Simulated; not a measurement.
# Cr4Cl6K4, PBE: a self-consistent calculation at fixed positions

Program: an electronic-structure code (development build), plane waves with its own PAW datasets. The cell is a known structure type with other elements put in, at an estimated volume. It was generated, and needn't be a real material.

## Input

Lengths are in Å, energies in eV and positions fractional. Keys for the starting density, mixing and convergence are left out.

```yaml
crystal:
  lattice:
    - [6.84921662, 0.0, 0.0]
    - [0.0, 7.17582667, 0.0]
    - [-3.08157058, 0.0, 6.31816482]
  atoms:
    - { symbol: Cr, position: [0.33, 0.1243, 0.0676], spin: 3.0 }
    - { symbol: Cr, position: [0.67, 0.6243, 0.4324], spin: 3.0 }
    - { symbol: Cr, position: [0.67, 0.8757, 0.9324], spin: -3.0 }
    - { symbol: Cr, position: [0.33, 0.3757, 0.5676], spin: -3.0 }
    - { symbol: Cl, position: [0.3984, 0.3856, 0.2673] }
    - { symbol: Cl, position: [0.6016, 0.8856, 0.2327] }
    - { symbol: Cl, position: [0.6016, 0.6144, 0.7327] }
    - { symbol: Cl, position: [0.3984, 0.1144, 0.7673] }
    - { symbol: K, position: [0.1809, 0.8502, 0.4224] }
    - { symbol: K, position: [0.8191, 0.3502, 0.0776] }
    - { symbol: K, position: [0.8191, 0.1498, 0.5776] }
    - { symbol: K, position: [0.1809, 0.6498, 0.9224] }
    - { symbol: Cl, position: [0.0, 0.0, 0.0] }
    - { symbol: Cl, position: [0.0, 0.5, 0.5] }
kpoints:
  mp_grid: { grid: [3, 3, 3], shift: [0.0, 0.0, 0.5] }
magnetization:
  spin_polarized: true
scf:
  occupations: { method: cold, width: 0.0804 }
hamiltonian:
  pseudopotentials: { kind: paw }
  xc: pbe
basis:
  ecutwfc: 420
```

## Result

- Free energy: -26143.9516 eV per cell, -1867.4251 eV per atom (its zero depends on the PAW datasets)
- Energy extrapolated to zero smearing: -26143.9491 eV per cell
- Valence electrons: 134
- k-points at the start of the run: 10
- Spin: collinear
- Total spin moment of the cell: about 0.0 μB

Electrons near each atom are the smooth valence density's integral over a sphere (radii in Å: Cr 1.40, Cl 1.28, K 1.40). The spheres may overlap, only waves up to 11 Å⁻¹ are summed, and the values aren't ionic charges. The spin moments are the program's own, from other spheres that don't overlap.

| Atom | Electrons | Spin moment, μB |
|---|---|---|
| Cr 1 | 13.45 | 3.27 |
| Cr 2 | 13.45 | 3.27 |
| Cr 3 | 13.45 | -3.27 |
| Cr 4 | 13.45 | -3.27 |
| Cl 5 | 6.42 | 0.03 |
| Cl 6 | 6.42 | 0.03 |
| Cl 7 | 6.42 | -0.03 |
| Cl 8 | 6.42 | -0.03 |
| K 9 | 7.90 | 0.00 |
| K 10 | 7.90 | 0.00 |
| K 11 | 7.90 | 0.00 |
| K 12 | 7.90 | 0.00 |
| Cl 13 | 6.44 | 0.00 |
| Cl 14 | 6.44 | 0.00 |

Long-wave Fourier components of the smooth valence density, as its integral over the cell times exp(-iG·r), in electrons:

| h k l | d, Å | Re | Im |
|---|---|---|---|
| 1 0 0 | 6.156 | -18.7 | 0.00 |
| 0 1 1 | 4.742 | 28.5 | 0.00 |
| 0 1 -1 | 4.742 | 28.5 | 0.00 |
| 1 1 0 | 4.672 | -17.3 | 0.00 |
| 1 -1 0 | 4.672 | 17.3 | 0.00 |
| 1 1 -1 | 4.549 | -1.84 | 0.00 |
| 1 -1 -1 | 4.549 | -1.84 | 0.00 |
| 0 2 0 | 3.588 | 4.15 | 0.00 |
| 1 0 -2 | 3.503 | 21.8 | 0.00 |
| 1 1 1 | 3.272 | -18.9 | 0.00 |
| 1 -1 1 | 3.272 | -18.9 | 0.00 |
| 0 0 2 | 3.159 | 30.6 | 0.00 |
| 1 1 -2 | 3.148 | -3.82 | 0.00 |
| 1 -1 -2 | 3.148 | 3.82 | 0.00 |

This state isn't known to be the ground state.
